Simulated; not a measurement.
# Cd4Sm2Pd2, PBE: a self-consistent calculation at fixed positions

Program: an electronic-structure code (development build), plane waves with its own PAW datasets. The cell is a known structure type with other elements put in, then strained and with its atoms displaced. It was generated, and needn't be a real material.

## Input

Lengths are in Å, energies in eV and positions fractional. Keys for the starting density, mixing and convergence are left out.

```yaml
crystal:
  lattice:
    - [4.341346, -0.04714, 0.02728]
    - [-0.04714, 4.129321, 0.107716]
    - [0.057817, 0.22829, 8.926277]
  atoms:
    - { symbol: Cd, position: [0.248013, 0.262625, 0.830181] }
    - { symbol: Cd, position: [0.793288, 0.783803, 0.16916] }
    - { symbol: Sm, position: [0.780726, 0.691273, 0.741056] }
    - { symbol: Sm, position: [0.229601, 0.285374, 0.252896] }
    - { symbol: Cd, position: [0.668262, 0.232509, 0.528857] }
    - { symbol: Cd, position: [0.291294, 0.768782, 0.506429] }
    - { symbol: Pd, position: [0.778042, 0.233209, 0.012021] }
    - { symbol: Pd, position: [0.222558, 0.784579, 0.961744] }
kpoints:
  mp_grid: { grid: [4, 5, 2], shift: [0.5, 0.5, 0.5] }
magnetization:
  spin_polarized: false
scf:
  occupations: { method: fermi_dirac }
  lower_state_search: "off"
hamiltonian:
  pseudopotentials: { kind: paw }
  xc: pbe
basis:
  ecutwfc: 420
```

## Result

- Free energy: -63441.7467 eV per cell, -7930.2183 eV per atom (its zero depends on the PAW datasets)
- Energy extrapolated to zero smearing: -63440.9242 eV per cell
- Valence electrons: 148
- k-points at the start of the run: 20
- Spin: not polarised

Electrons near each atom are the smooth valence density's integral over a sphere (radii in Å: Cd 1.40, Sm 1.40, Pd 1.40). The spheres may overlap, only waves up to 11 Å⁻¹ are summed, and the values aren't ionic charges.

| Atom | Electrons |
|---|---|
| Cd 1 | 19.33 |
| Cd 2 | 19.20 |
| Sm 3 | 13.94 |
| Sm 4 | 13.80 |
| Cd 5 | 19.01 |
| Cd 6 | 18.97 |
| Pd 7 | 17.62 |
| Pd 8 | 17.68 |

Long-wave Fourier components of the smooth valence density, as its integral over the cell times exp(-iG·r), in electrons:

| h k l | d, Å | Re | Im |
|---|---|---|---|
| 0 0 1 | 8.917 | 13.3 | 7.00 |
| 0 0 2 | 4.458 | 18.5 | -3.56 |
| 1 0 0 | 4.340 | 1.16 | -2.23 |
| 0 1 0 | 4.124 | 3.79 | -1.01 |
| 1 0 1 | 3.924 | 26.3 | -2.58 |
| 1 0 -1 | 3.882 | 10.1 | 5.38 |
| 0 1 1 | 3.820 | 6.46 | -5.74 |
| 0 1 -1 | 3.672 | -2.49 | 3.09 |
| 1 0 2 | 3.131 | 23.9 | -0.17 |
| 0 1 2 | 3.109 | 24.0 | -2.67 |
| 1 0 -2 | 3.089 | -45.3 | -0.52 |
| 1 -1 0 | 3.024 | -5.43 | -5.82 |
| 0 0 3 | 2.972 | -29.5 | 13.5 |
| 1 1 0 | 2.956 | 4.23 | 7.93 |

This state isn't known to be the ground state.
